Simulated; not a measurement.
# NiOCl2, HSE06: a self-consistent calculation at fixed positions

Program: an electronic-structure code (development build), plane waves with its own PAW datasets. The system is an isolated atom, molecule or cluster in a periodic box.

## Input

Lengths are in Å, energies in eV and positions fractional. Keys for the starting density, mixing and convergence are left out.

```yaml
crystal:
  lattice:
    - [11.57679, 0.0, 0.0]
    - [0.0, 12.847686, 0.0]
    - [0.0, 0.0, 13.239519]
  atoms:
    - { symbol: Ni, position: [0.434113546, 0.480168418, 0.472132144], spin: 2 }
    - { symbol: O, position: [0.487152561, 0.394681236, 0.37959397] }
    - { symbol: Cl, position: [0.565886454, 0.608829057, 0.490006386] }
    - { symbol: Cl, position: [0.43670211, 0.391170943, 0.62040603] }
kpoints:
  mp_grid: { grid: [1, 1, 1], shift: [0, 0, 0] }
magnetization:
  spin_polarized: true
scf:
  occupations: { method: fermi_dirac, width: 0.098 }
hamiltonian:
  pseudopotentials: { kind: paw }
  xc: hse06
basis:
  ecutwfc: 420
```

## Result

- Free energy: -8562.0496 eV per cell, -2140.5124 eV per atom (its zero depends on the PAW datasets)
- Energy extrapolated to zero smearing: -8562.0494 eV per cell
- Valence electrons: 38
- k-points at the start of the run: 1
- Spin: collinear
- Total spin moment of the cell: about 4.0 μB

Electrons near each atom are the smooth valence density's integral over a sphere (radii in Å: Ni 1.38, O 0.95, Cl 1.28). The spheres may overlap, only waves up to 11 Å⁻¹ are summed, and the values aren't ionic charges. The spin moments are the program's own, from other spheres that don't overlap.

| Atom | Electrons | Spin moment, μB |
|---|---|---|
| Ni 1 | 17.58 | 1.73 |
| O 2 | 5.27 | 1.27 |
| Cl 3 | 6.13 | 0.22 |
| Cl 4 | 6.12 | 0.23 |

Long-wave Fourier components of the smooth valence density, as its integral over the cell times exp(-iG·r), in electrons:

| h k l | d, Å | Re | Im |
|---|---|---|---|
| 0 0 1 | 13.239 | -33.2 | -2.71 |
| 0 1 0 | 12.848 | -32.5 | -5.80 |
| 1 0 0 | 11.577 | -34.2 | -7.19 |
| 0 1 1 | 9.220 | 29.1 | 6.37 |
| 0 1 -1 | 9.220 | 28.5 | 0.76 |
| 1 0 1 | 8.715 | 30.4 | 9.02 |
| 1 0 -1 | 8.715 | 29.4 | 3.33 |
| 1 1 0 | 8.600 | 24.9 | 12.4 |
| 1 -1 0 | 8.600 | 33.7 | 1.44 |
| 1 1 1 | 7.212 | -22.3 | -13.0 |
| 1 1 -1 | 7.212 | -22.0 | -6.07 |
| 1 -1 1 | 7.212 | -29.7 | -4.90 |
| 1 -1 -1 | 7.212 | -29.6 | -0.47 |
| 0 0 2 | 6.620 | 22.2 | 5.73 |

This state isn't known to be the ground state.
